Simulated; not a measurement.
# Br4Zn8N4, PBE: a self-consistent calculation at fixed positions

Program: an electronic-structure code (development build), plane waves with its own PAW datasets. The cell is strained, with displaced atoms. It was generated, and needn't be a real material.

## Input

Lengths are in Å, energies in eV and positions fractional. Keys for the starting density, mixing and convergence are left out.

```yaml
crystal:
  lattice:
    - [6.232932, 0.122417, 0.079606]
    - [0.150512, 7.770827, 0.06928]
    - [0.077969, 0.055189, 6.130882]
  atoms:
    - { symbol: Br, position: [0.422751, 0.35379, 0.358293] }
    - { symbol: Br, position: [0.560051, 0.602894, 0.879022] }
    - { symbol: Br, position: [0.073249, 0.884324, 0.862156] }
    - { symbol: Br, position: [0.885778, 0.131242, 0.358396] }
    - { symbol: Zn, position: [0.600977, 0.69438, 0.323434] }
    - { symbol: Zn, position: [0.363317, 0.321514, 0.870555] }
    - { symbol: Zn, position: [0.846201, 0.163455, 0.837393] }
    - { symbol: Zn, position: [0.131907, 0.809633, 0.390826] }
    - { symbol: Zn, position: [0.485827, 0.967147, 0.676884] }
    - { symbol: Zn, position: [0.54515, 0.00498, 0.118286] }
    - { symbol: Zn, position: [0.007931, 0.488036, 0.140125] }
    - { symbol: Zn, position: [0.98938, 0.535447, 0.657586] }
    - { symbol: "N", position: [0.428685, 0.855977, 0.347129] }
    - { symbol: "N", position: [0.582977, 0.109071, 0.897401] }
    - { symbol: "N", position: [0.064232, 0.375032, 0.892305] }
    - { symbol: "N", position: [0.911169, 0.608019, 0.363299] }
kpoints:
  mp_grid: { grid: [3, 3, 3], shift: [0.5, 0.5, 0.0] }
magnetization:
  spin_polarized: false
scf:
  occupations: { method: methfessel_paxton, width: 0.1241 }
  lower_state_search: "off"
hamiltonian:
  pseudopotentials: { kind: paw }
  xc: pbe
basis:
  ecutwfc: 420
```

## Result

- Free energy: -39222.7324 eV per cell, -2451.4208 eV per atom (its zero depends on the PAW datasets)
- Energy extrapolated to zero smearing: -39222.7324 eV per cell
- Valence electrons: 144
- k-points at the start of the run: 14
- Spin: not polarised

Electrons near each atom are the smooth valence density's integral over a sphere (radii in Å: Br 1.40, Zn 1.40, N 1.02). The spheres may overlap, only waves up to 11 Å⁻¹ are summed, and the values aren't ionic charges.

| Atom | Electrons |
|---|---|
| Br 1 | 6.06 |
| Br 2 | 6.10 |
| Br 3 | 6.09 |
| Br 4 | 6.04 |
| Zn 5 | 12.15 |
| Zn 6 | 11.42 |
| Zn 7 | 11.71 |
| Zn 8 | 11.33 |
| Zn 9 | 11.28 |
| Zn 10 | 12.41 |
| Zn 11 | 12.14 |
| Zn 12 | 11.47 |
| N 13 | 5.08 |
| N 14 | 5.32 |
| N 15 | 4.94 |
| N 16 | 4.92 |

Long-wave Fourier components of the smooth valence density, as its integral over the cell times exp(-iG·r), in electrons:

| h k l | d, Å | Re | Im |
|---|---|---|---|
| 0 1 0 | 7.766 | 0.86 | 3.48 |
| 1 0 0 | 6.228 | -2.80 | 2.98 |
| 0 0 1 | 6.129 | 6.17 | 1.21 |
| 1 1 0 | 4.953 | -24.6 | 4.30 |
| 0 1 1 | 4.852 | 22.7 | -20.7 |
| 0 1 -1 | 4.771 | -21.3 | -28.3 |
| 1 -1 0 | 4.769 | -30.0 | 5.97 |
| 1 0 1 | 4.424 | -3.08 | 5.73 |
| 1 0 -1 | 4.315 | -6.78 | 0.61 |
| 1 1 1 | 3.912 | -15.2 | 10.0 |
| 0 2 0 | 3.883 | 12.4 | -0.01 |
| 1 1 -1 | 3.795 | 1.91 | 8.24 |
| 1 -1 1 | 3.780 | -1.66 | 9.04 |
| 1 -1 -1 | 3.748 | 2.26 | 13.2 |

This state isn't known to be the ground state.
